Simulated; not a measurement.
# S2CuSc, r2SCAN: a self-consistent calculation at fixed positions

Program: an electronic-structure code (development build), plane waves with its own PAW datasets. The cell is strained, with displaced atoms. It was generated, and needn't be a real material.

## Input

Lengths are in Å, energies in eV and positions fractional. Keys for the starting density, mixing and convergence are left out.

```yaml
crystal:
  lattice:
    - [1.953635, 3.23304, -0.005271]
    - [-1.882737, 3.192107, -0.05808]
    - [0.086259, -0.059743, 6.119467]
  atoms:
    - { symbol: S, position: [0.328718, 0.333163, 0.789766] }
    - { symbol: S, position: [0.683968, 0.618762, 0.247592] }
    - { symbol: Cu, position: [0.352219, 0.312986, 0.400913] }
    - { symbol: Sc, position: [0.020196, 0.986823, 0.004146] }
kpoints:
  mp_grid: { grid: [5, 6, 3], shift: [0.5, 0.0, 0.0] }
magnetization:
  spin_polarized: false
scf:
  occupations: { method: cold, width: 0.0907 }
  lower_state_search: "off"
hamiltonian:
  pseudopotentials: { kind: paw }
  xc: r2scan
basis:
  ecutwfc: 500
```

## Result

- Free energy: -10589.2473 eV per cell, -2647.3118 eV per atom (its zero depends on the PAW datasets)
- Energy extrapolated to zero smearing: -10589.2473 eV per cell
- Valence electrons: 42
- k-points at the start of the run: 46
- Spin: not polarised

Electrons near each atom are the smooth valence density's integral over a sphere (radii in Å: S 1.32, Cu 1.40, Sc 1.40). The spheres may overlap, only waves up to 11 Å⁻¹ are summed, and the values aren't ionic charges.

| Atom | Electrons |
|---|---|
| S 1 | 5.48 |
| S 2 | 5.56 |
| Cu 3 | 18.60 |
| Sc 4 | 9.58 |

Long-wave Fourier components of the smooth valence density, as the integral over the cell of the density times exp(-iG·r), in electrons:

| h k l | d, Å | Re | Im |
|---|---|---|---|
| 0 0 1 | 6.117 | -3.79 | -10.6 |
| 1 0 0 | 3.325 | -5.14 | -12.9 |
| 0 1 0 | 3.261 | -2.96 | -14.0 |
| 1 1 0 | 3.212 | -3.55 | 12.3 |
| 0 0 2 | 3.058 | 5.93 | 14.8 |
| 1 0 1 | 2.939 | 10.6 | 12.8 |
| 0 1 -1 | 2.919 | 14.1 | 7.02 |
| 1 0 -1 | 2.904 | 15.0 | 3.30 |
| 1 1 -1 | 2.867 | 8.68 | -13.4 |
| 0 1 1 | 2.838 | 5.97 | 14.3 |
| 1 1 1 | 2.820 | 14.4 | -6.12 |
| 0 1 -2 | 2.270 | -6.86 | 1.93 |
| 1 0 2 | 2.267 | 13.7 | -11.6 |
| 1 1 -2 | 2.237 | 14.5 | 10.0 |

This state isn't known to be the ground state.
